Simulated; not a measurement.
# Ho2, r2SCAN: a self-consistent calculation at fixed positions

Program: an electronic-structure code (development build), plane waves with its own PAW datasets. The cell matches entry 9010994 of the Crystallography Open Database, at 1.046 times its volume per atom.

## Input

Lengths are in Å, energies in eV and positions fractional. Keys for the starting density, mixing and convergence are left out.

```yaml
crystal:
  lattice:
    - [1.815819, 3.145089, 0.0]
    - [-1.815819, 3.145089, 0.0]
    - [0.0, 0.0, 5.701103]
  atoms:
    - { symbol: Ho, position: [0.33333, 0.33334, 0.25] }
    - { symbol: Ho, position: [0.66666, 0.66667, 0.75] }
kpoints:
  mp_grid: { grid: [6, 6, 3], shift: [0.0, 0.0, 0.5] }
magnetization:
  spin_polarized: false
scf:
  occupations: { method: fermi_dirac }
  lower_state_search: standard
hamiltonian:
  pseudopotentials: { kind: paw }
  xc: r2scan
basis:
  ecutwfc: 500
```

## Result

- Free energy: -22655.7874 eV per cell, -11327.8937 eV per atom (its zero depends on the PAW datasets)
- Energy extrapolated to zero smearing: -22655.4051 eV per cell
- Valence electrons: 42
- k-points at the start of the run: 56 (the crystal's symmetry wasn't imposed)
- Spin: not polarised

Electrons near each atom are the smooth valence density's integral over a sphere (radii in Å: Ho 1.40). The spheres may overlap, only waves up to 11 Å⁻¹ are summed, and the values aren't ionic charges.

| Atom | Electrons |
|---|---|
| Ho 1 | 18.89 |
| Ho 2 | 18.89 |

Long-wave Fourier components of the smooth valence density, as its integral over the cell times exp(-iG·r), in electrons:

| h k l | d, Å | Re | Im |
|---|---|---|---|
| 1 0 0 | 3.145 | -13.9 | 0.00 |
| 0 1 0 | 3.145 | -13.9 | 0.00 |
| 1 1 0 | 3.145 | -13.9 | 0.00 |
| 0 0 2 | 2.851 | -26.1 | 0.00 |
| 0 1 1 | 2.754 | -22.1 | 0.00 |
| 0 1 -1 | 2.754 | 22.1 | 0.00 |
| 1 0 1 | 2.754 | -22.1 | 0.00 |
| 1 0 -1 | 2.754 | 22.1 | 0.00 |
| 1 1 1 | 2.754 | 22.1 | 0.00 |
| 1 1 -1 | 2.754 | -22.1 | 0.00 |
| 0 1 2 | 2.112 | 10.1 | 0.00 |
| 0 1 -2 | 2.112 | 10.1 | 0.00 |
| 1 0 2 | 2.112 | 10.1 | 0.00 |
| 1 0 -2 | 2.112 | 10.1 | 0.00 |

This state isn't known to be the ground state.
